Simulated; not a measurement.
# O, r2SCAN: a self-consistent calculation at fixed positions

Program: an electronic-structure code (development build), plane waves with its own PAW datasets. The system is an isolated atom, molecule or cluster in a periodic box.

## Input

Lengths are in Å, energies in eV and positions fractional. Keys for the starting density, mixing and convergence are left out.

```yaml
crystal:
  lattice:
    - [11.38534, 0.0, 0.0]
    - [0.0, 10.45974, 0.0]
    - [0.0, 0.0, 11.917752]
  atoms:
    - { symbol: O, position: [0.043518, 0.225698, 0.589704] }
kpoints:
  mp_grid: { grid: [1, 1, 1], shift: [0.0, 0.0, 0.0] }
magnetization:
  spin_polarized: false
scf:
  occupations: { method: fermi_dirac }
  lower_state_search: "off"
hamiltonian:
  pseudopotentials: { kind: paw }
  xc: r2scan
basis:
  ecutwfc: 500
```

## Result

- Free energy: -560.6442 eV per cell, -560.6442 eV per atom (its zero depends on the PAW datasets)
- Energy extrapolated to zero smearing: -560.4533 eV per cell
- Valence electrons: 6
- k-points at the start of the run: 1
- Spin: not polarised

Electrons near each atom are the smooth valence density's integral over a sphere (radii in Å: O 0.95). The spheres may overlap, only waves up to 11 Å⁻¹ are summed, and the values aren't ionic charges.

| Atom | Electrons |
|---|---|
| O 1 | 5.02 |

Long-wave Fourier components of the smooth valence density, as its integral over the cell times exp(-iG·r), in electrons:

| h k l | d, Å | Re | Im |
|---|---|---|---|
| 0 0 1 | 11.918 | -4.95 | 3.13 |
| 1 0 0 | 11.385 | 5.62 | -1.58 |
| 0 1 0 | 10.460 | 0.88 | -5.74 |
| 1 0 1 | 8.232 | -3.81 | 4.23 |
| 1 0 -1 | 8.232 | -5.46 | -1.63 |
| 0 1 1 | 7.861 | 2.26 | 5.20 |
| 0 1 -1 | 7.861 | -3.72 | 4.28 |
| 1 1 0 | 7.703 | -0.68 | -5.62 |
| 1 -1 0 | 7.703 | 2.34 | 5.15 |
| 1 1 1 | 6.469 | 3.49 | 4.28 |
| 1 1 -1 | 6.469 | -2.37 | 4.99 |
| 1 -1 1 | 6.469 | -4.62 | -3.03 |
| 1 -1 -1 | 6.469 | 0.76 | -5.47 |
| 0 0 2 | 5.959 | 2.34 | -4.92 |

This state isn't known to be the ground state.
